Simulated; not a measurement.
# Au2U, HSE06: a self-consistent calculation at fixed positions

Program: an electronic-structure code (development build), plane waves with its own PAW datasets. The cell matches entry 1510475 of the Crystallography Open Database, at 1.049 times its volume per atom.

## Input

Lengths are in Å, energies in eV and positions fractional. Keys for the starting density, mixing and convergence are left out.

```yaml
crystal:
  lattice:
    - [4.832788, 0.0, 0.0]
    - [-2.416394, 4.185321, 0.0]
    - [0.0, 0.0, 3.160213]
  atoms:
    - { symbol: Au, position: [0.3333, 0.6667, 0.5] }
    - { symbol: Au, position: [0.6666, 0.3333, 0.5] }
    - { symbol: U, position: [0.0, 0.0, 0.0] }
kpoints:
  mp_grid: { grid: [3, 3, 3], shift: [0, 0, 0] }
magnetization:
  spin_polarized: false
scf:
  occupations: { method: gaussian, width: 0.0241 }
hamiltonian:
  pseudopotentials: { kind: paw }
  xc: hse06
basis:
  ecutwfc: 420
```

## Result

The hybrid ran on the mesh above. Its free energy and density were then corrected to a 4×4×6 mesh, by adding the change that a PBE run showed between the two meshes.

- Free energy: -40394.8351 eV per cell, -13464.9450 eV per atom (its zero depends on the PAW datasets)
- Valence electrons: 52
- Spin: not polarised

Electrons near each atom are the smooth valence density's integral over a sphere (radii in Å: Au 1.40, U 1.40). The spheres may overlap, only waves up to 11 Å⁻¹ are summed, and the values aren't ionic charges.

| Atom | Electrons |
|---|---|
| Au 1 | 17.95 |
| Au 2 | 17.95 |
| U 3 | 10.77 |

Long-wave Fourier components of the smooth valence density, as the integral over the cell of the density times exp(-iG·r), in electrons:

| h k l | d, Å | Re | Im |
|---|---|---|---|
| 0 1 0 | 4.185 | -6.37 | 0.00 |
| 1 0 0 | 4.185 | -6.39 | 0.00 |
| 1 -1 0 | 4.185 | -6.39 | 0.00 |
| 0 0 1 | 3.160 | -18.8 | 0.00 |
| 0 1 1 | 2.522 | 13.5 | 0.00 |
| 0 1 -1 | 2.522 | 13.5 | 0.00 |
| 1 0 1 | 2.522 | 13.5 | 0.00 |
| 1 0 -1 | 2.522 | 13.5 | 0.00 |
| 1 -1 1 | 2.522 | 13.5 | 0.00 |
| 1 -1 -1 | 2.522 | 13.5 | 0.00 |
| 1 1 0 | 2.416 | 22.1 | 0.01 |
| 1 -2 0 | 2.416 | 22.1 | 0.01 |
| 2 -1 0 | 2.416 | 22.1 | 0.01 |
| 0 2 0 | 2.093 | -5.19 | 0.00 |

A later search on this cell and these settings reached a lower state, so the state above isn't the ground state.
